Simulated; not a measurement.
# TbCo5, PBE: a self-consistent calculation at fixed positions

Program: an electronic-structure code (development build), plane waves with its own PAW datasets. The cell is a known structure type with other elements put in, then strained and with its atoms displaced. It was generated, and needn't be a real material.

## Input

Lengths are in Å, energies in eV and positions fractional. Keys for the starting density, mixing and convergence are left out.

```yaml
crystal:
  lattice:
    - [4.767354, -0.026943, 0.174834]
    - [-2.407011, 4.155861, -0.131334]
    - [0.138553, -0.040188, 3.858735]
  atoms:
    - { symbol: Tb, position: [0.975281, 0.026397, 0.966588] }
    - { symbol: Co, position: [0.324715, 0.616241, 0.946404] }
    - { symbol: Co, position: [0.64705, 0.371653, 0.959699] }
    - { symbol: Co, position: [0.458679, 0.988911, 0.572761] }
    - { symbol: Co, position: [0.502808, 0.464879, 0.513006] }
    - { symbol: Co, position: [0.046427, 0.551496, 0.504135] }
kpoints:
  mp_grid: { grid: [5, 4, 5], shift: [0.5, 0.5, 0.0] }
magnetization:
  spin_polarized: false
scf:
  occupations: { method: fermi_dirac }
  lower_state_search: "off"
hamiltonian:
  pseudopotentials: { kind: paw }
  xc: pbe
basis:
  ecutwfc: 420
```

## Result

- Free energy: -35566.9588 eV per cell, -5927.8265 eV per atom (its zero depends on the PAW datasets)
- Energy extrapolated to zero smearing: -35566.4454 eV per cell
- Valence electrons: 104
- k-points at the start of the run: 50
- Spin: not polarised

Electrons near each atom are the smooth valence density's integral over a sphere (radii in Å: Tb 1.40, Co 1.39). The spheres may overlap, only waves up to 11 Å⁻¹ are summed, and the values aren't ionic charges.

| Atom | Electrons |
|---|---|
| Tb 1 | 17.15 |
| Co 2 | 17.62 |
| Co 3 | 17.47 |
| Co 4 | 17.50 |
| Co 5 | 17.67 |
| Co 6 | 17.40 |

Long-wave Fourier components of the smooth valence density, as its integral over the cell times exp(-iG·r), in electrons:

| h k l | d, Å | Re | Im |
|---|---|---|---|
| 1 -1 0 | 4.144 | -6.93 | -2.36 |
| 0 1 0 | 4.141 | -19.9 | -0.73 |
| 1 0 0 | 4.108 | -15.5 | -6.72 |
| 0 0 1 | 3.850 | -0.29 | 18.8 |
| 1 -1 1 | 2.930 | 16.6 | 4.40 |
| 1 0 1 | 2.885 | 11.9 | -0.34 |
| 0 1 -1 | 2.849 | 6.85 | -5.89 |
| 0 1 1 | 2.792 | 5.99 | -3.38 |
| 1 0 -1 | 2.739 | 6.94 | 14.0 |
| 1 -1 -1 | 2.723 | 16.5 | 11.9 |
| 1 -2 0 | 2.399 | 16.1 | 12.0 |
| 2 -1 0 | 2.379 | 17.4 | 17.6 |
| 1 1 0 | 2.378 | 21.8 | 7.57 |
| 2 -1 1 | 2.093 | 32.4 | 7.09 |

This state isn't known to be the ground state.
